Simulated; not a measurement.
# Al2Si2Na2, PBEsol: a self-consistent calculation at fixed positions

Program: an electronic-structure code (development build), plane waves with its own PAW datasets. The cell matches entry 7221265 of the Crystallography Open Database, at 1.035 times its volume per atom.

## Input

Lengths are in Å, energies in eV and positions fractional. Keys for the starting density, mixing and convergence are left out.

```yaml
crystal:
  lattice:
    - [4.182713, 0.0, 0.0]
    - [0.0, 4.182713, 0.0]
    - [0.0, 0.0, 7.464145]
  atoms:
    - { symbol: Al, position: [0.75, 0.25, 0.0] }
    - { symbol: Al, position: [0.25, 0.75, 0.0] }
    - { symbol: Si, position: [0.25, 0.25, 0.223] }
    - { symbol: Si, position: [0.75, 0.75, 0.777] }
    - { symbol: Na, position: [0.25, 0.25, 0.622] }
    - { symbol: Na, position: [0.75, 0.75, 0.378] }
kpoints:
  mp_grid: { grid: [4, 4, 3], shift: [0.5, 0.5, 0.5] }
magnetization:
  spin_polarized: false
scf:
  occupations: { method: fermi_dirac, width: 0.017 }
  lower_state_search: "off"
hamiltonian:
  pseudopotentials: { kind: paw }
  xc: pbesol
basis:
  ecutwfc: 420
```

## Result

- Free energy: -5244.2809 eV per cell, -874.0468 eV per atom (its zero depends on the PAW datasets)
- Energy extrapolated to zero smearing: -5244.2809 eV per cell
- Valence electrons: 32
- k-points at the start of the run: 6
- Spin: not polarised

Electrons near each atom are the smooth valence density's integral over a sphere (radii in Å: Al 1.40, Si 1.40, Na 1.40). The spheres may overlap, only waves up to 11 Å⁻¹ are summed, and the values aren't ionic charges.

| Atom | Electrons |
|---|---|
| Al 1 | 2.01 |
| Al 2 | 2.01 |
| Si 3 | 3.20 |
| Si 4 | 3.20 |
| Na 5 | 8.27 |
| Na 6 | 8.27 |

Long-wave Fourier components of the smooth valence density, as its integral over the cell times exp(-iG·r), in electrons:

| h k l | d, Å | Re | Im |
|---|---|---|---|
| 0 0 1 | 7.464 | -6.31 | 0.00 |
| 0 0 2 | 3.732 | -0.98 | 0.00 |
| 0 1 1 | 3.649 | 6.44 | 0.00 |
| 0 1 -1 | 3.649 | -6.44 | 0.00 |
| 1 0 1 | 3.649 | 6.44 | 0.00 |
| 1 0 -1 | 3.649 | -6.44 | 0.00 |
| 1 1 0 | 2.958 | -14.4 | 0.00 |
| 1 -1 0 | 2.958 | 14.4 | 0.00 |
| 0 1 2 | 2.785 | -13.5 | 0.00 |
| 0 1 -2 | 2.785 | 13.5 | 0.00 |
| 1 0 2 | 2.785 | -13.5 | 0.00 |
| 1 0 -2 | 2.785 | 13.5 | 0.00 |
| 1 1 1 | 2.750 | 9.55 | 0.00 |
| 1 1 -1 | 2.750 | 9.55 | 0.00 |

This state isn't known to be the ground state.
